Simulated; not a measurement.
# Ca2S2O8, PBE: a self-consistent calculation at fixed positions

Program: an electronic-structure code (development build), plane waves with its own PAW datasets. The cell is strained, with displaced atoms. It was generated, and needn't be a real material.

## Input

Lengths are in Å, energies in eV and positions fractional. Keys for the starting density, mixing and convergence are left out.

```yaml
crystal:
  lattice:
    - [-7.035701, -0.009825, 0.053395]
    - [-0.028738, -3.510304, 3.052684]
    - [-0.018906, 3.58861, 3.140504]
  atoms:
    - { symbol: Ca, position: [0.23303, 0.355825, 0.349674] }
    - { symbol: Ca, position: [0.755491, 0.648427, 0.654484] }
    - { symbol: S, position: [0.746452, 0.146321, 0.155764] }
    - { symbol: S, position: [0.24372, 0.829531, 0.823558] }
    - { symbol: O, position: [0.73868, 0.862835, 0.193213] }
    - { symbol: O, position: [0.74245, 0.195064, 0.864693] }
    - { symbol: O, position: [0.236604, 0.168996, 0.818448] }
    - { symbol: O, position: [0.264689, 0.826812, 0.15899] }
    - { symbol: O, position: [0.928732, 0.307527, 0.276017] }
    - { symbol: O, position: [0.572259, 0.309936, 0.287356] }
    - { symbol: O, position: [0.424079, 0.689464, 0.706157] }
    - { symbol: O, position: [0.081409, 0.699905, 0.71545] }
kpoints:
  mp_grid: { grid: [3, 4, 4], shift: [0.5, 0.0, 0.5] }
magnetization:
  spin_polarized: false
scf:
  occupations: { method: fermi_dirac }
  lower_state_search: "off"
hamiltonian:
  pseudopotentials: { kind: paw }
  xc: pbe
basis:
  ecutwfc: 420
```

## Result

- Free energy: -9981.6075 eV per cell, -831.8006 eV per atom (its zero depends on the PAW datasets)
- Energy extrapolated to zero smearing: -9981.6075 eV per cell
- Valence electrons: 80
- k-points at the start of the run: 24
- Spin: not polarised

Electrons near each atom are the smooth valence density's integral over a sphere (radii in Å: Ca 1.40, S 1.32, O 0.95). The spheres may overlap, only waves up to 11 Å⁻¹ are summed, and the values aren't ionic charges.

| Atom | Electrons |
|---|---|
| Ca 1 | 8.52 |
| Ca 2 | 8.41 |
| S 3 | 10.52 |
| S 4 | 9.73 |
| O 5 | 6.13 |
| O 6 | 6.02 |
| O 7 | 5.81 |
| O 8 | 5.79 |
| O 9 | 5.88 |
| O 10 | 5.91 |
| O 11 | 5.93 |
| O 12 | 6.13 |

Long-wave Fourier components of the smooth valence density, as the integral over the cell of the density times exp(-iG·r), in electrons:

| h k l | d, Å | Re | Im |
|---|---|---|---|
| 1 0 0 | 7.035 | 0.41 | -0.48 |
| 0 0 1 | 4.724 | 1.21 | -0.53 |
| 0 1 0 | 4.609 | -1.92 | -0.61 |
| 1 0 1 | 3.940 | 4.61 | 1.66 |
| 1 0 -1 | 3.905 | -5.18 | 0.42 |
| 1 1 0 | 3.879 | 3.92 | -0.38 |
| 1 -1 0 | 3.832 | -4.89 | 1.82 |
| 0 1 -1 | 3.549 | 27.7 | -0.33 |
| 2 0 0 | 3.518 | -25.9 | -2.55 |
| 1 1 -1 | 3.172 | 1.82 | -0.89 |
| 1 -1 1 | 3.164 | 0.25 | 1.26 |
| 0 1 1 | 3.096 | -3.03 | -2.80 |
| 1 1 1 | 2.850 | 12.1 | 0.76 |
| 2 0 1 | 2.835 | -6.49 | -0.39 |

This state isn't known to be the ground state.
